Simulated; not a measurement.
# Ru2Ti2O6, PBE +U: a self-consistent calculation at fixed positions

Program: an electronic-structure code (development build), plane waves with its own PAW datasets. The cell is a known structure type with other elements put in, then strained and with its atoms displaced. It was generated, and needn't be a real material.

## Input

Lengths are in Å, energies in eV and positions fractional. Keys for the starting density, mixing and convergence are left out.

```yaml
crystal:
  lattice:
    - [2.524509, 4.333755, -0.012508]
    - [-2.4629, 4.298185, -0.048621]
    - [0.012458, -2.909558, 4.640222]
  atoms:
    - { symbol: Ru, position: [0.350726, 0.35905, 0.063622] }
    - { symbol: Ru, position: [0.647522, 0.646627, 0.938994] }
    - { symbol: Ti, position: [0.159445, 0.106412, 0.428152] }
    - { symbol: Ti, position: [0.865569, 0.848345, 0.567368] }
    - { symbol: O, position: [0.54271, 0.937753, 0.714559] }
    - { symbol: O, position: [0.214183, 0.579952, 0.736528] }
    - { symbol: O, position: [0.939732, 0.239666, 0.74873] }
    - { symbol: O, position: [0.457713, 0.044017, 0.265824] }
    - { symbol: O, position: [0.785351, 0.423677, 0.271366] }
    - { symbol: O, position: [0.038612, 0.777952, 0.272787] }
kpoints:
  mp_grid: { grid: [4, 5, 4], shift: [0.0, 0.0, 0.5] }
magnetization:
  spin_polarized: true
scf:
  occupations: { method: fermi_dirac }
hamiltonian:
  pseudopotentials: { kind: paw }
  xc: pbe
  hubbard:
    projectors: all-electron-ortho-atomic
    sites:
      - { species: Ru, l: d, u_eff: 2.57 }
      - { species: Ti, l: d, u_eff: 1.99 }
    double_counting: amf
basis:
  ecutwfc: 420
```

## Result

- Free energy: -20165.4252 eV per cell, -2016.5425 eV per atom (its zero depends on the PAW datasets)
- Energy extrapolated to zero smearing: -20165.4136 eV per cell
- Valence electrons: 92
- k-points at the start of the run: 40
- Spin: collinear, with every site's spin moment under 0.01 μB

Electrons near each atom are the smooth valence density's integral over a sphere (radii in Å: Ru 1.40, Ti 1.40, O 0.95). The spheres may overlap, only waves up to 11 Å⁻¹ are summed, and the values aren't ionic charges.

| Atom | Electrons |
|---|---|
| Ru 1 | 15.33 |
| Ru 2 | 15.54 |
| Ti 3 | 12.52 |
| Ti 4 | 12.59 |
| O 5 | 5.82 |
| O 6 | 5.83 |
| O 7 | 5.83 |
| O 8 | 5.81 |
| O 9 | 5.79 |
| O 10 | 5.91 |

Long-wave Fourier components of the smooth valence density, as its integral over the cell times exp(-iG·r), in electrons:

| h k l | d, Å | Re | Im |
|---|---|---|---|
| 0 0 1 | 4.619 | 2.79 | -0.45 |
| 1 0 0 | 4.152 | -1.58 | -0.20 |
| 1 1 -1 | 4.137 | -3.73 | -0.12 |
| 0 1 0 | 4.077 | -0.92 | 2.53 |
| 0 1 -1 | 3.680 | -13.9 | -0.67 |
| 1 0 -1 | 3.672 | -12.3 | -0.02 |
| 1 1 0 | 3.640 | -11.6 | -0.67 |
| 1 1 -2 | 2.720 | -24.8 | -1.52 |
| 1 0 1 | 2.716 | -22.9 | 0.57 |
| 0 1 1 | 2.670 | -26.0 | -2.86 |
| 2 1 -1 | 2.508 | 18.4 | -1.25 |
| 1 -1 0 | 2.493 | 14.9 | -2.18 |
| 1 2 -1 | 2.477 | 17.3 | 1.74 |
| 0 1 -2 | 2.349 | -1.18 | 0.57 |

This state isn't known to be the ground state.
